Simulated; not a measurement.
# La2Si2Al, PBEsol: a self-consistent calculation at fixed positions

Program: an electronic-structure code (development build), plane waves with its own PAW datasets. The cell is a known structure type with other elements put in, then strained and with its atoms displaced. It was generated, and needn't be a real material.

## Input

Lengths are in Å, energies in eV and positions fractional. Keys for the starting density, mixing and convergence are left out.

```yaml
crystal:
  lattice:
    - [-0.037725, 0.104969, 4.110749]
    - [4.59411, -2.964034, 1.941425]
    - [4.599477, 2.915937, -2.020778]
  atoms:
    - { symbol: La, position: [0.520815, 0.677469, 0.762754] }
    - { symbol: La, position: [0.464637, 0.311444, 0.288849] }
    - { symbol: Si, position: [0.810721, 0.698027, 0.273706] }
    - { symbol: Si, position: [0.281729, 0.217318, 0.715142] }
    - { symbol: Al, position: [0.939014, 0.095638, 0.969195] }
kpoints:
  mp_grid: { grid: [5, 4, 4], shift: [0.0, 0.5, 0.5] }
magnetization:
  spin_polarized: false
scf:
  occupations: { method: fermi_dirac }
  lower_state_search: "off"
hamiltonian:
  pseudopotentials: { kind: paw }
  xc: pbesol
basis:
  ecutwfc: 420
```

## Result

- Free energy: -14091.9012 eV per cell, -2818.3802 eV per atom (its zero depends on the PAW datasets)
- Energy extrapolated to zero smearing: -14091.8410 eV per cell
- Valence electrons: 33
- k-points at the start of the run: 40
- Spin: not polarised

Electrons near each atom are the smooth valence density's integral over a sphere (radii in Å: La 1.40, Si 1.40, Al 1.40). The spheres may overlap, only waves up to 11 Å⁻¹ are summed, and the values aren't ionic charges.

| Atom | Electrons |
|---|---|
| La 1 | 8.35 |
| La 2 | 8.37 |
| Si 3 | 3.27 |
| Si 4 | 3.52 |
| Al 5 | 2.23 |

Long-wave Fourier components of the smooth valence density, as its integral over the cell times exp(-iG·r), in electrons:

| h k l | d, Å | Re | Im |
|---|---|---|---|
| 0 1 0 | 5.035 | -4.95 | -1.31 |
| 0 0 1 | 4.989 | -0.47 | 0.44 |
| 0 1 1 | 4.596 | -6.07 | 2.37 |
| 1 0 -1 | 3.774 | 0.38 | 2.10 |
| 1 1 0 | 3.725 | 0.08 | 0.03 |
| 1 0 0 | 3.467 | -8.80 | -0.16 |
| 1 1 -1 | 3.308 | -7.81 | -2.61 |
| 0 1 -1 | 2.990 | 5.52 | 0.49 |
| 1 -1 -1 | 2.796 | 5.48 | 1.18 |
| 1 1 1 | 2.741 | 6.95 | -0.63 |
| 0 2 1 | 2.738 | 5.49 | -0.67 |
| 0 1 2 | 2.716 | 3.39 | -1.18 |
| 1 0 -2 | 2.696 | 6.37 | 2.12 |
| 1 2 0 | 2.674 | 5.19 | 0.40 |

This state isn't known to be the ground state.
